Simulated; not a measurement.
# Ti2Ni2O6, PBE +U: a self-consistent calculation at fixed positions

Program: an electronic-structure code (development build), plane waves with its own PAW datasets. The cell is a known structure type with other elements put in, at an estimated volume. It was generated, and needn't be a real material.

## Input

Lengths are in Å, energies in eV and positions fractional. Keys for the starting density, mixing and convergence are left out.

```yaml
crystal:
  lattice:
    - [2.56780622, 4.44757076, 0.0]
    - [-2.56780622, 4.44757076, 0.0]
    - [-2.56780622, 1.48251992, 4.70775987]
  atoms:
    - { symbol: Ti, position: [0.35412, 0.29176, 0.06236] }
    - { symbol: Ti, position: [0.64588, 0.70824, 0.93764] }
    - { symbol: Ni, position: [0.14523, 0.70954, 0.43569] }
    - { symbol: Ni, position: [0.85477, 0.29046, 0.56431] }
    - { symbol: O, position: [0.55162, 0.17986, 0.75906] }
    - { symbol: O, position: [0.26852, 0.79256, 0.75906] }
    - { symbol: O, position: [0.93892, 0.50946, 0.75906] }
    - { symbol: O, position: [0.44838, 0.82014, 0.24094] }
    - { symbol: O, position: [0.73148, 0.20744, 0.24094] }
    - { symbol: O, position: [0.06108, 0.49054, 0.24094] }
kpoints:
  mp_grid: { grid: [4, 5, 4], shift: [0.0, 0.0, 0.0] }
magnetization:
  spin_polarized: true
scf:
  occupations: { method: fermi_dirac, width: 0.0106 }
hamiltonian:
  pseudopotentials: { kind: paw }
  xc: pbe
  hubbard:
    projectors: all-electron-ortho-atomic
    sites:
      - { species: Ni, l: d, u_eff: 1.41 }
      - { species: Ti, l: d, u_eff: 6.32 }
basis:
  ecutwfc: 420
```

## Result

- Free energy: -20078.1235 eV per cell, -2007.8124 eV per atom (its zero depends on the PAW datasets)
- Energy extrapolated to zero smearing: -20078.1235 eV per cell
- Valence electrons: 96
- k-points at the start of the run: 42
- Spin: collinear
- Total spin moment of the cell: about 4.0 μB

Electrons near each atom are the smooth valence density's integral over a sphere (radii in Å: Ti 1.40, Ni 1.38, O 0.95). The spheres may overlap, only waves up to 11 Å⁻¹ are summed, and the values aren't ionic charges. The spin moments are the program's own, from other spheres that don't overlap.

| Atom | Electrons | Spin moment, μB |
|---|---|---|
| Ti 1 | 11.55 | 0.06 |
| Ti 2 | 11.55 | 0.06 |
| Ni 3 | 17.43 | 1.59 |
| Ni 4 | 17.43 | 1.59 |
| O 5 | 5.74 | 0.08 |
| O 6 | 5.74 | 0.08 |
| O 7 | 5.74 | 0.08 |
| O 8 | 5.74 | 0.08 |
| O 9 | 5.74 | 0.08 |
| O 10 | 5.74 | 0.08 |

Long-wave Fourier components of the smooth valence density, as its integral over the cell times exp(-iG·r), in electrons:

| h k l | d, Å | Re | Im |
|---|---|---|---|
| 0 0 1 | 4.708 | -9.93 | 0.00 |
| 1 0 0 | 4.242 | 6.58 | 0.00 |
| 1 1 0 | 4.242 | 6.58 | 0.00 |
| 0 1 1 | 4.242 | 6.58 | 0.00 |
| 1 0 -1 | 3.763 | -14.7 | 0.00 |
| 1 1 1 | 3.763 | -14.7 | 0.00 |
| 0 1 0 | 3.763 | -14.7 | 0.00 |
| 1 1 -1 | 2.765 | -31.5 | 0.00 |
| 0 1 2 | 2.765 | -31.5 | 0.00 |
| 1 0 1 | 2.765 | -31.5 | 0.00 |
| 2 1 0 | 2.568 | 25.6 | 0.00 |
| 1 -1 -1 | 2.568 | 25.6 | 0.00 |
| 1 2 1 | 2.568 | 25.6 | 0.00 |
| 1 0 -2 | 2.384 | -1.27 | 0.00 |

This state isn't known to be the ground state.
